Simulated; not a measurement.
# K2Sb2Al2O7, r2SCAN: a self-consistent calculation at fixed positions

Program: an electronic-structure code (development build), plane waves with its own PAW datasets. The cell matches entry 2010514 of the Crystallography Open Database, at 0.976 times its volume per atom.

## Input

Lengths are in Å, energies in eV and positions fractional. Keys for the starting density, mixing and convergence are left out.

```yaml
crystal:
  lattice:
    - [5.58625, 0.0, 0.0]
    - [-2.793125, 4.837836, 0.0]
    - [0.0, 0.0, 7.97894]
  atoms:
    - { symbol: K, position: [0.33333, 0.66667, 0.58969] }
    - { symbol: K, position: [0.66667, 0.33333, 0.41031] }
    - { symbol: Sb, position: [0.33333, 0.66667, 0.15516] }
    - { symbol: Sb, position: [0.66667, 0.33333, 0.84484] }
    - { symbol: Al, position: [0.0, 0.0, 0.21158] }
    - { symbol: Al, position: [0.0, 0.0, 0.78842] }
    - { symbol: O, position: [0.16874, 0.83126, 0.2895] }
    - { symbol: O, position: [0.16874, 0.33748, 0.2895] }
    - { symbol: O, position: [0.66252, 0.83126, 0.2895] }
    - { symbol: O, position: [0.83126, 0.16874, 0.7105] }
    - { symbol: O, position: [0.33748, 0.16874, 0.7105] }
    - { symbol: O, position: [0.83126, 0.66252, 0.7105] }
    - { symbol: O, position: [0.0, 0.0, 0.0] }
kpoints:
  mp_grid: { grid: [4, 4, 3], shift: [0.0, 0.0, 0.5] }
magnetization:
  spin_polarized: false
scf:
  occupations: { method: fermi_dirac }
  lower_state_search: "off"
hamiltonian:
  pseudopotentials: { kind: paw }
  xc: r2scan
basis:
  ecutwfc: 500
```

## Result

- Free energy: -21156.1922 eV per cell, -1627.3994 eV per atom (its zero depends on the PAW datasets)
- Energy extrapolated to zero smearing: -21156.1922 eV per cell
- Valence electrons: 96
- k-points at the start of the run: 9
- Spin: not polarised

Electrons near each atom are the smooth valence density's integral over a sphere (radii in Å: K 1.40, Sb 1.40, Al 1.40, O 0.95). The spheres may overlap, only waves up to 11 Å⁻¹ are summed, and the values aren't ionic charges.

| Atom | Electrons |
|---|---|
| K 1 | 7.85 |
| K 2 | 7.85 |
| Sb 3 | 13.67 |
| Sb 4 | 13.67 |
| Al 5 | 4.80 |
| Al 6 | 4.80 |
| O 7 | 5.85 |
| O 8 | 5.85 |
| O 9 | 5.85 |
| O 10 | 5.85 |
| O 11 | 5.85 |
| O 12 | 5.85 |
| O 13 | 5.90 |

Long-wave Fourier components of the smooth valence density, as its integral over the cell times exp(-iG·r), in electrons:

| h k l | d, Å | Re | Im |
|---|---|---|---|
| 0 0 1 | 7.979 | -0.07 | 0.00 |
| 0 1 0 | 4.838 | -5.04 | 0.00 |
| 1 0 0 | 4.838 | -5.04 | 0.00 |
| 1 -1 0 | 4.838 | -5.04 | 0.00 |
| 0 1 1 | 4.137 | 22.7 | 0.00 |
| 0 1 -1 | 4.137 | -14.7 | 0.00 |
| 1 0 1 | 4.137 | -14.7 | 0.00 |
| 1 0 -1 | 4.137 | 22.7 | 0.00 |
| 1 -1 1 | 4.137 | 22.7 | 0.00 |
| 1 -1 -1 | 4.137 | -14.7 | 0.00 |
| 0 0 2 | 3.990 | -26.2 | 0.00 |
| 0 1 2 | 3.078 | 19.7 | 0.00 |
| 0 1 -2 | 3.078 | -17.6 | 0.00 |
| 1 0 2 | 3.078 | -17.6 | 0.00 |

This state isn't known to be the ground state.
